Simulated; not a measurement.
# Tl2Sn2, a composed functional: a self-consistent calculation at fixed positions

Program: an electronic-structure code (development build), plane waves with its own PAW datasets. The cell is strained, with displaced atoms. It was generated, and needn't be a real material.

## Input

Lengths are in Å, energies in eV and positions fractional. Keys for the starting density, mixing and convergence are left out.

```yaml
crystal:
  lattice:
    - [5.041572, -0.070549, 0.019913]
    - [-0.070549, 4.910737, -0.109847]
    - [0.017042, -0.09401, 4.342456]
  atoms:
    - { symbol: Tl, position: [0.573924, 0.562475, 0.982221] }
    - { symbol: Sn, position: [0.986699, 0.471103, 0.532722] }
    - { symbol: Sn, position: [0.510602, 0.002092, 0.477781] }
    - { symbol: Tl, position: [0.011363, 0.074037, 0.097239] }
kpoints:
  mp_grid: { grid: [4, 4, 4], shift: [0.0, 0.5, 0.0] }
magnetization:
  spin_polarized: false
scf:
  occupations: { method: fermi_dirac, width: 0.0122 }
  lower_state_search: "off"
hamiltonian:
  pseudopotentials: { kind: paw }
  xc: { exchange: r2scan, correlation: pbesol }
basis:
  ecutwfc: 500
```

## Result

- Free energy: -35039.7131 eV per cell, -8759.9283 eV per atom (its zero depends on the PAW datasets)
- Energy extrapolated to zero smearing: -35039.7120 eV per cell
- Valence electrons: 54
- k-points at the start of the run: 32
- Spin: not polarised

Electrons near each atom are the smooth valence density's integral over a sphere (radii in Å: Tl 1.40, Sn 1.40). The spheres may overlap, only waves up to 11 Å⁻¹ are summed, and the values aren't ionic charges.

| Atom | Electrons |
|---|---|
| Tl 1 | 11.34 |
| Sn 2 | 12.24 |
| Sn 3 | 12.16 |
| Tl 4 | 11.40 |

Long-wave Fourier components of the smooth valence density, as its integral over the cell times exp(-iG·r), in electrons:

| h k l | d, Å | Re | Im |
|---|---|---|---|
| 1 0 0 | 5.040 | 1.04 | 5.47 |
| 0 1 0 | 4.906 | -0.11 | -2.79 |
| 0 0 1 | 4.339 | -3.61 | -3.62 |
| 1 -1 0 | 3.566 | -2.89 | 3.93 |
| 1 1 0 | 3.467 | -5.79 | -11.7 |
| 0 1 -1 | 3.323 | 0.32 | 9.47 |
| 1 0 1 | 3.300 | -1.20 | -0.46 |
| 1 0 -1 | 3.277 | 0.34 | 3.72 |
| 0 1 1 | 3.182 | -3.49 | -5.67 |
| 1 -1 1 | 2.806 | 27.7 | -2.76 |
| 1 1 -1 | 2.744 | 23.8 | -2.91 |
| 1 -1 -1 | 2.707 | 23.9 | 3.43 |
| 1 1 1 | 2.675 | 21.5 | -8.75 |
| 2 0 0 | 2.520 | 22.5 | -5.04 |

This state isn't known to be the ground state.
